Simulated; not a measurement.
# Zr4C8, r2SCAN: a self-consistent calculation at fixed positions

Program: an electronic-structure code (development build), plane waves with its own PAW datasets. The cell is a known structure type with other elements put in, at an estimated volume. It was generated, and needn't be a real material.

## Input

Lengths are in Å, energies in eV and positions fractional. Keys for the starting density, mixing and convergence are left out.

```yaml
crystal:
  lattice:
    - [7.302576, 0.0, 0.0]
    - [0.0, 5.501808, 0.0]
    - [0.0, 0.0, 2.984292]
  atoms:
    - { symbol: Zr, position: [0.841, 0.225, 0.25] }
    - { symbol: Zr, position: [0.159, 0.775, 0.75] }
    - { symbol: Zr, position: [0.341, 0.275, 0.75] }
    - { symbol: Zr, position: [0.659, 0.725, 0.25] }
    - { symbol: C, position: [0.148, 0.081, 0.25] }
    - { symbol: C, position: [0.852, 0.919, 0.75] }
    - { symbol: C, position: [0.648, 0.419, 0.75] }
    - { symbol: C, position: [0.352, 0.581, 0.25] }
    - { symbol: C, position: [0.541, 0.122, 0.25] }
    - { symbol: C, position: [0.459, 0.878, 0.75] }
    - { symbol: C, position: [0.041, 0.378, 0.75] }
    - { symbol: C, position: [0.959, 0.622, 0.25] }
kpoints:
  mp_grid: { grid: [3, 3, 6], shift: [0.0, 0.0, 0.5] }
magnetization:
  spin_polarized: false
scf:
  occupations: { method: fermi_dirac }
  lower_state_search: "off"
hamiltonian:
  pseudopotentials: { kind: paw }
  xc: r2scan
basis:
  ecutwfc: 500
```

## Result

- Free energy: -18780.4156 eV per cell, -1565.0346 eV per atom (its zero depends on the PAW datasets)
- Energy extrapolated to zero smearing: -18780.3071 eV per cell
- Valence electrons: 80
- k-points at the start of the run: 12
- Spin: not polarised

Electrons near each atom are the smooth valence density's integral over a sphere (radii in Å: Zr 1.40, C 1.06). The spheres may overlap, only waves up to 11 Å⁻¹ are summed, and the values aren't ionic charges.

| Atom | Electrons |
|---|---|
| Zr 1 | 10.73 |
| Zr 2 | 10.73 |
| Zr 3 | 10.73 |
| Zr 4 | 10.73 |
| C 5 | 3.75 |
| C 6 | 3.75 |
| C 7 | 3.75 |
| C 8 | 3.75 |
| C 9 | 3.68 |
| C 10 | 3.68 |
| C 11 | 3.68 |
| C 12 | 3.68 |

Long-wave Fourier components of the smooth valence density, as its integral over the cell times exp(-iG·r), in electrons:

| h k l | d, Å | Re | Im |
|---|---|---|---|
| 1 1 0 | 4.394 | 0.77 | 0.00 |
| 1 -1 0 | 4.394 | 0.77 | 0.00 |
| 2 0 0 | 3.651 | -5.84 | 0.00 |
| 2 1 0 | 3.042 | 14.3 | 0.00 |
| 2 -1 0 | 3.042 | -14.3 | 0.00 |
| 1 0 1 | 2.763 | 13.4 | 0.00 |
| 1 0 -1 | 2.763 | -13.4 | 0.00 |
| 0 2 0 | 2.751 | -15.6 | 0.00 |
| 1 2 0 | 2.574 | 1.70 | 0.00 |
| 1 -2 0 | 2.574 | -1.70 | 0.00 |
| 1 1 1 | 2.469 | -6.92 | 0.00 |
| 1 1 -1 | 2.469 | 6.92 | 0.00 |
| 1 -1 1 | 2.469 | 6.92 | 0.00 |
| 1 -1 -1 | 2.469 | -6.92 | 0.00 |

This state isn't known to be the ground state.
